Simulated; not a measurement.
# YSe, PBE: a self-consistent calculation at fixed positions

Program: an electronic-structure code (development build), plane waves with its own PAW datasets. The cell is a known structure type with other elements put in, then strained and with its atoms displaced. It was generated, and needn't be a real material.

## Input

Lengths are in Å, energies in eV and positions fractional. Keys for the starting density, mixing and convergence are left out.

```yaml
crystal:
  lattice:
    - [3.629904, 0.058985, -0.015855]
    - [0.058985, 3.60307, -0.035937]
    - [-0.015855, -0.035937, 3.620347]
  atoms:
    - { symbol: "Y", position: [0.090693, 0.971378, 0.03807] }
    - { symbol: Se, position: [0.542313, 0.402264, 0.525802] }
kpoints:
  mp_grid: { grid: [5, 5, 5], shift: [0.5, 0.0, 0.5] }
magnetization:
  spin_polarized: false
scf:
  occupations: { method: fermi_dirac, width: 0.0722 }
  lower_state_search: "off"
hamiltonian:
  pseudopotentials: { kind: paw }
  xc: pbe
basis:
  ecutwfc: 420
```

## Result

- Free energy: -9320.6848 eV per cell, -4660.3424 eV per atom (its zero depends on the PAW datasets)
- Energy extrapolated to zero smearing: -9320.6651 eV per cell
- Valence electrons: 27
- k-points at the start of the run: 63
- Spin: not polarised

Electrons near each atom are the smooth valence density's integral over a sphere (radii in Å: Y 1.40, Se 1.40). The spheres may overlap, only waves up to 11 Å⁻¹ are summed, and the values aren't ionic charges.

| Atom | Electrons |
|---|---|
| Y 1 | 8.89 |
| Se 2 | 15.09 |

Long-wave Fourier components of the smooth valence density, as its integral over the cell times exp(-iG·r), in electrons:

| h k l | d, Å | Re | Im |
|---|---|---|---|
| 1 0 0 | 3.628 | -6.43 | -0.26 |
| 0 0 1 | 3.620 | -5.86 | 0.45 |
| 0 1 0 | 3.601 | -3.68 | -5.92 |
| 1 1 0 | 2.599 | 13.3 | 1.68 |
| 0 1 -1 | 2.578 | 10.9 | 8.61 |
| 1 0 -1 | 2.573 | 13.8 | -2.41 |
| 1 0 1 | 2.552 | 11.7 | -7.10 |
| 0 1 1 | 2.528 | 12.8 | 3.95 |
| 1 -1 0 | 2.515 | 9.17 | -10.2 |
| 1 1 -1 | 2.131 | -4.02 | -4.47 |
| 1 1 1 | 2.091 | -5.41 | -3.27 |
| 1 -1 1 | 2.073 | -2.37 | 4.37 |
| 1 -1 -1 | 2.058 | -3.37 | 3.75 |
| 2 0 0 | 1.814 | 6.99 | -5.65 |

This state isn't known to be the ground state.
